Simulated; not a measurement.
# TbPb, r2SCAN: a self-consistent calculation at fixed positions

Program: an electronic-structure code (development build), plane waves with its own PAW datasets. The cell is a known structure type with other elements put in, at an estimated volume. It was generated, and needn't be a real material.

## Input

Lengths are in Å, energies in eV and positions fractional. Keys for the starting density, mixing and convergence are left out.

```yaml
crystal:
  lattice:
    - [0.0, 3.116161, 3.116161]
    - [3.116161, 0.0, 3.116161]
    - [3.116161, 3.116161, 0.0]
  atoms:
    - { symbol: Tb, position: [0.0, 0.0, 0.0] }
    - { symbol: Pb, position: [0.5, 0.5, 0.5] }
kpoints:
  mp_grid: { grid: [5, 5, 5], shift: [0.0, 0.0, 0.0] }
magnetization:
  spin_polarized: false
scf:
  occupations: { method: methfessel_paxton, width: 0.0301 }
hamiltonian:
  pseudopotentials: { kind: paw }
  xc: r2scan
basis:
  ecutwfc: 500
```

## Result

- Free energy: -21873.0193 eV per cell, -10936.5097 eV per atom (its zero depends on the PAW datasets)
- Energy extrapolated to zero smearing: -21873.0191 eV per cell
- Valence electrons: 33
- k-points at the start of the run: 63 (the crystal's symmetry wasn't imposed)
- Spin: not polarised

Electrons near each atom are the smooth valence density's integral over a sphere (radii in Å: Tb 1.40, Pb 1.40). The spheres may overlap, only waves up to 11 Å⁻¹ are summed, and the values aren't ionic charges.

| Atom | Electrons |
|---|---|
| Tb 1 | 16.76 |
| Pb 2 | 12.26 |

Long-wave Fourier components of the smooth valence density, as its integral over the cell times exp(-iG·r), in electrons:

| h k l | d, Å | Re | Im |
|---|---|---|---|
| 0 0 1 | 3.598 | 4.14 | 0.00 |
| 0 1 0 | 3.598 | 4.14 | 0.00 |
| 1 0 0 | 3.598 | 4.14 | 0.00 |
| 1 1 1 | 3.598 | 4.14 | 0.00 |
| 0 1 1 | 3.116 | 19.6 | 0.00 |
| 1 0 1 | 3.116 | 19.6 | 0.00 |
| 1 1 0 | 3.116 | 19.6 | 0.00 |
| 0 1 -1 | 2.204 | 13.7 | 0.00 |
| 1 0 -1 | 2.204 | 13.7 | 0.00 |
| 1 1 2 | 2.204 | 13.6 | 0.00 |
| 1 2 1 | 2.204 | 13.6 | 0.00 |
| 1 -1 0 | 2.204 | 13.7 | 0.00 |
| 2 1 1 | 2.204 | 13.6 | 0.00 |
| 0 1 2 | 1.879 | 3.33 | 0.00 |

This state isn't known to be the ground state.
